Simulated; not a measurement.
# S6La2Ti, PBE +U: a self-consistent calculation at fixed positions

Program: an electronic-structure code (development build), plane waves with its own PAW datasets. The cell is a known structure type with other elements put in, at an estimated volume. It was generated, and needn't be a real material.

## Input

Lengths are in Å, energies in eV and positions fractional. Keys for the starting density, mixing and convergence are left out.

```yaml
crystal:
  lattice:
    - [0.0, 4.74420294, 0.0]
    - [4.74420294, 0.0, 0.0]
    - [2.37210196, 2.37210196, -9.27608309]
  atoms:
    - { symbol: S, position: [0.31, 0.31, 0.88] }
    - { symbol: S, position: [0.69, 0.19, 0.12] }
    - { symbol: S, position: [0.81, 0.81, 0.88] }
    - { symbol: S, position: [0.19, 0.69, 0.12] }
    - { symbol: S, position: [0.75, 0.25, 0.5] }
    - { symbol: S, position: [0.25, 0.75, 0.5] }
    - { symbol: La, position: [0.174, 0.174, 0.652] }
    - { symbol: La, position: [0.826, 0.826, 0.348] }
    - { symbol: Ti, position: [0.5, 0.5, 0.0] }
kpoints:
  mp_grid: { grid: [4, 4, 2], shift: [0.5, 0.5, 0.5] }
magnetization:
  spin_polarized: true
  magnetic_field: 11.34
scf:
  occupations: { method: fermi_dirac, width: 0.0649 }
hamiltonian:
  pseudopotentials: { kind: paw }
  xc: pbe
  hubbard:
    projectors: all-electron-ortho-atomic
    sites: [{ species: Ti, l: d, u_eff: 2.53 }]
basis:
  ecutwfc: 420
```

## Result

- Free energy: -20417.9949 eV per cell, -2268.6661 eV per atom (its zero depends on the PAW datasets)
- Energy extrapolated to zero smearing: -20417.9351 eV per cell
- Valence electrons: 70
- k-points at the start of the run: 10
- Spin: collinear
- Total spin moment of the cell: about 0.7 μB

Electrons near each atom are the smooth valence density's integral over a sphere (radii in Å: S 1.32, La 1.40, Ti 1.40). The spheres may overlap, only waves up to 11 Å⁻¹ are summed, and the values aren't ionic charges. The spin moments are the program's own, from other spheres that don't overlap.

| Atom | Electrons | Spin moment, μB |
|---|---|---|
| S 1 | 5.52 | 0.08 |
| S 2 | 5.52 | 0.08 |
| S 3 | 5.52 | 0.08 |
| S 4 | 5.52 | 0.08 |
| S 5 | 5.49 | 0.02 |
| S 6 | 5.49 | 0.02 |
| La 7 | 8.33 | 0.01 |
| La 8 | 8.33 | 0.01 |
| Ti 9 | 12.61 | -0.02 |

Eigenvalues of the Hubbard occupation matrices (spin up; spin down):

- Ti 9 3d: 0.23 0.25 0.34 0.34 0.34; 0.25 0.26 0.34 0.34 0.35

Long-wave Fourier components of the smooth valence density, as its integral over the cell times exp(-iG·r), in electrons:

| h k l | d, Å | Re | Im |
|---|---|---|---|
| 0 0 1 | 9.276 | 5.10 | 0.00 |
| 0 0 2 | 4.638 | 14.8 | 0.00 |
| 0 1 0 | 4.596 | -3.23 | 0.00 |
| 0 1 1 | 4.596 | -3.23 | 0.00 |
| 1 0 0 | 4.596 | -3.23 | 0.00 |
| 1 0 1 | 4.596 | -3.23 | 0.00 |
| 0 1 2 | 3.764 | -19.5 | 0.00 |
| 1 0 2 | 3.764 | -19.5 | 0.00 |
| 0 1 -1 | 3.764 | -19.5 | 0.00 |
| 1 0 -1 | 3.764 | -19.5 | 0.00 |
| 1 1 1 | 3.355 | 11.2 | 0.00 |
| 1 -1 0 | 3.355 | 11.2 | 0.00 |
| 1 1 0 | 3.155 | 8.45 | 8.02 |
| 1 1 2 | 3.155 | 8.45 | -8.02 |

This state isn't known to be the ground state.
